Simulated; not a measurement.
# F6CrHg, r2SCAN +U: a self-consistent calculation at fixed positions

Program: an electronic-structure code (development build), plane waves with its own PAW datasets. The cell is strained, with displaced atoms. It was generated, and needn't be a real material.

## Input

Lengths are in Å, energies in eV and positions fractional. Keys for the starting density, mixing and convergence are left out.

```yaml
crystal:
  lattice:
    - [5.11627, 0.062413, -0.025684]
    - [-2.504084, 4.557151, 0.083897]
    - [-0.05985, -2.982821, 4.861041]
  atoms:
    - { symbol: F, position: [0.266999, 0.869325, 0.812858] }
    - { symbol: F, position: [0.924678, 0.19629, 0.784881] }
    - { symbol: F, position: [0.619562, 0.562431, 0.822373] }
    - { symbol: F, position: [0.760958, 0.120533, 0.200855] }
    - { symbol: F, position: [0.070287, 0.813505, 0.190485] }
    - { symbol: F, position: [0.401738, 0.473022, 0.218521] }
    - { symbol: Cr, position: [0.035854, 0.032179, 0.009744] }
    - { symbol: Hg, position: [0.485948, 0.949026, 0.479324] }
kpoints:
  mp_grid: { grid: [4, 5, 4], shift: [0.5, 0.0, 0.0] }
magnetization:
  spin_polarized: true
scf:
  occupations: { method: fermi_dirac }
hamiltonian:
  pseudopotentials: { kind: paw }
  xc: r2scan
  hubbard:
    projectors: all-electron-ortho-atomic
    sites: [{ species: Cr, l: d, u_eff: 1.94 }]
basis:
  ecutwfc: 500
```

## Result

- Free energy: -22066.9565 eV per cell, -2758.3696 eV per atom (its zero depends on the PAW datasets)
- Energy extrapolated to zero smearing: -22066.9333 eV per cell
- Valence electrons: 76
- k-points at the start of the run: 40
- Spin: collinear
- Total spin moment of the cell: about 2.0 μB

Electrons near each atom are the smooth valence density's integral over a sphere (radii in Å: F 0.96, Cr 1.40, Hg 1.40). The spheres may overlap, only waves up to 11 Å⁻¹ are summed, and the values aren't ionic charges. The spin moments are the program's own, from other spheres that don't overlap.

| Atom | Electrons | Spin moment, μB |
|---|---|---|
| F 1 | 6.69 | -0.06 |
| F 2 | 6.68 | -0.02 |
| F 3 | 6.62 | -0.10 |
| F 4 | 6.69 | -0.05 |
| F 5 | 6.71 | -0.01 |
| F 6 | 6.73 | -0.04 |
| Cr 7 | 13.81 | 1.92 |
| Hg 8 | 18.36 | -0.04 |

Eigenvalues of the Hubbard occupation matrices (spin up; spin down):

- Cr 7 3d: 0.31 0.36 0.43 0.96 0.96; 0.10 0.11 0.14 0.24 0.26

Long-wave Fourier components of the smooth valence density, as its integral over the cell times exp(-iG·r), in electrons:

| h k l | d, Å | Re | Im |
|---|---|---|---|
| 0 0 1 | 4.906 | 7.53 | -3.15 |
| 0 1 -1 | 4.340 | -3.53 | -2.44 |
| 1 0 0 | 4.323 | -3.52 | -2.85 |
| 1 -1 0 | 4.263 | -2.79 | 4.81 |
| 0 1 0 | 3.948 | 25.5 | 4.00 |
| 1 0 -1 | 3.837 | 25.8 | -1.95 |
| 1 -1 1 | 3.751 | 25.4 | -5.20 |
| 1 -1 -1 | 2.863 | 19.5 | -3.64 |
| 1 0 1 | 2.861 | 19.4 | 0.42 |
| 0 1 -2 | 2.827 | 20.9 | 2.98 |
| 1 1 -1 | 2.653 | 3.75 | 0.87 |
| 1 -2 1 | 2.597 | 4.85 | -3.80 |
| 2 -1 0 | 2.558 | 2.29 | -2.37 |
| 0 1 1 | 2.513 | -1.66 | -4.93 |

This state isn't known to be the ground state.
